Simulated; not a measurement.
# YRh2Ge2, a composed functional: a self-consistent calculation at fixed positions

Program: an electronic-structure code (development build), plane waves with its own PAW datasets. The cell is a known structure type with other elements put in, then strained and with its atoms displaced. It was generated, and needn't be a real material.

## Input

Lengths are in Å, energies in eV and positions fractional. Keys for the starting density, mixing and convergence are left out.

```yaml
crystal:
  lattice:
    - [-0.00197, 4.199936, 0.087351]
    - [4.062296, -0.00197, -0.049399]
    - [2.091795, 1.989999, -5.291785]
  atoms:
    - { symbol: "Y", position: [0.977881, 0.083011, 0.968854] }
    - { symbol: Rh, position: [0.758326, 0.332912, 0.471647] }
    - { symbol: Rh, position: [0.31563, 0.734303, 0.490946] }
    - { symbol: Ge, position: [0.38339, 0.382893, 0.214955] }
    - { symbol: Ge, position: [0.608427, 0.592155, 0.79966] }
kpoints:
  mp_grid: { grid: [3, 3, 2], shift: [0, 0, 0] }
magnetization:
  spin_polarized: false
scf:
  occupations: { method: gaussian, width: 0.1098 }
hamiltonian:
  pseudopotentials: { kind: paw }
  xc:
    exchange: pbe
    correlation: pbe
    exx: { coeff: 0.254, omega: 0.102 }
basis:
  ecutwfc: 420
```

## Result

The hybrid ran on the mesh above. Its free energy and density were then corrected to a 5×5×4 mesh, by adding the change that a PBE run showed between the two meshes.

- Free energy: -25255.3505 eV per cell, -5051.0701 eV per atom (its zero depends on the PAW datasets)
- Valence electrons: 73
- k-points at the start of the run: 10
- Spin: not polarised

Electrons near each atom are the smooth valence density's integral over a sphere (radii in Å: Y 1.40, Rh 1.40, Ge 1.40). The spheres may overlap, only waves up to 11 Å⁻¹ are summed, and the values aren't ionic charges.

| Atom | Electrons |
|---|---|
| Y 1 | 8.82 |
| Rh 2 | 16.39 |
| Rh 3 | 16.41 |
| Ge 4 | 13.43 |
| Ge 5 | 13.43 |

Long-wave Fourier components of the smooth valence density, as its integral over the cell times exp(-iG·r), in electrons:

| h k l | d, Å | Re | Im |
|---|---|---|---|
| 0 0 1 | 5.306 | -14.4 | -2.09 |
| 1 0 0 | 3.959 | -14.6 | 1.64 |
| 1 0 1 | 3.849 | -5.76 | 1.86 |
| 0 1 1 | 3.824 | -4.89 | -3.33 |
| 0 1 0 | 3.764 | -19.0 | -3.00 |
| 1 -1 0 | 2.919 | 4.39 | 2.46 |
| 1 1 1 | 2.918 | 4.07 | 6.89 |
| 1 0 -1 | 2.762 | 14.7 | -0.50 |
| 0 1 2 | 2.699 | 7.58 | -0.80 |
| 0 0 2 | 2.653 | 7.10 | 7.56 |
| 1 0 2 | 2.651 | 3.87 | 1.86 |
| 0 1 -1 | 2.637 | 16.5 | -4.28 |
| 1 -1 -1 | 2.608 | 24.6 | -0.44 |
| 1 1 0 | 2.570 | 24.1 | -9.08 |

This state isn't known to be the ground state.
